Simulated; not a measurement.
# I2Sb2Se4Mn2, a composed functional: a self-consistent calculation at fixed positions

Program: an electronic-structure code (development build), plane waves with its own PAW datasets. The cell is disordered. It was generated, and needn't be a real material.

## Input

Lengths are in Å, energies in eV and positions fractional. Keys for the starting density, mixing and convergence are left out.

```yaml
crystal:
  lattice:
    - [7.232645, 1.226153, -0.712997]
    - [-0.912729, 5.86246, 0.028291]
    - [0.290208, -0.82544, 6.569077]
  atoms:
    - { symbol: I, position: [0.648327, 0.072835, 0.33614] }
    - { symbol: I, position: [0.943842, 0.584229, 0.895225] }
    - { symbol: Sb, position: [0.321913, 0.423581, 0.282013] }
    - { symbol: Sb, position: [0.591636, 0.685507, 0.618] }
    - { symbol: Se, position: [0.98667, 0.15564, 0.123196] }
    - { symbol: Se, position: [0.928615, 0.607732, 0.355454] }
    - { symbol: Se, position: [0.051446, 0.975378, 0.66858] }
    - { symbol: Se, position: [0.703099, 0.162708, 0.800234] }
    - { symbol: Mn, position: [0.32268, 0.356944, 0.795295] }
    - { symbol: Mn, position: [0.318776, 0.856665, 0.038952] }
kpoints:
  mp_grid: { grid: [3, 3, 3], shift: [0.0, 0.0, 0.0] }
magnetization:
  spin_polarized: false
scf:
  occupations: { method: fermi_dirac, width: 0.0457 }
  lower_state_search: "off"
hamiltonian:
  pseudopotentials: { kind: paw }
  xc:
    exchange: { pbe: { weight: 1.0, kappa: 0.933, mu: 0.2486 } }
    correlation: { pbe: { weight: 1.0, beta: 0.0764 } }
basis:
  ecutwfc: 420
```

## Result

- Free energy: -57834.3509 eV per cell, -5783.4351 eV per atom (its zero depends on the PAW datasets)
- Energy extrapolated to zero smearing: -57834.2663 eV per cell
- Valence electrons: 158
- k-points at the start of the run: 14
- Spin: not polarised

Electrons near each atom are the smooth valence density's integral over a sphere (radii in Å: I 1.40, Sb 1.40, Se 1.40, Mn 1.40). The spheres may overlap, only waves up to 11 Å⁻¹ are summed, and the values aren't ionic charges.

| Atom | Electrons |
|---|---|
| I 1 | 15.00 |
| I 2 | 14.96 |
| Sb 3 | 12.84 |
| Sb 4 | 12.84 |
| Se 5 | 14.72 |
| Se 6 | 14.70 |
| Se 7 | 14.68 |
| Se 8 | 14.72 |
| Mn 9 | 13.77 |
| Mn 10 | 13.73 |

Long-wave Fourier components of the smooth valence density, as its integral over the cell times exp(-iG·r), in electrons:

| h k l | d, Å | Re | Im |
|---|---|---|---|
| 1 0 0 | 7.350 | 14.1 | 4.81 |
| 0 0 1 | 6.558 | 7.80 | 7.04 |
| 0 1 0 | 5.886 | 2.58 | -6.13 |
| 1 0 -1 | 5.080 | 13.9 | -13.2 |
| 1 0 1 | 4.726 | 7.01 | -18.2 |
| 0 1 -1 | 4.680 | 4.85 | -10.7 |
| 1 1 0 | 4.603 | 0.01 | 16.1 |
| 1 -1 0 | 4.586 | -1.56 | 5.66 |
| 0 1 1 | 4.132 | 1.62 | -7.33 |
| 1 1 -1 | 4.049 | 4.35 | -21.4 |
| 1 -1 1 | 3.853 | -7.66 | 14.7 |
| 2 0 0 | 3.675 | 8.05 | 10.3 |
| 1 -1 -1 | 3.670 | -27.4 | -12.9 |
| 1 1 1 | 3.538 | 7.79 | -0.40 |

This state isn't known to be the ground state.
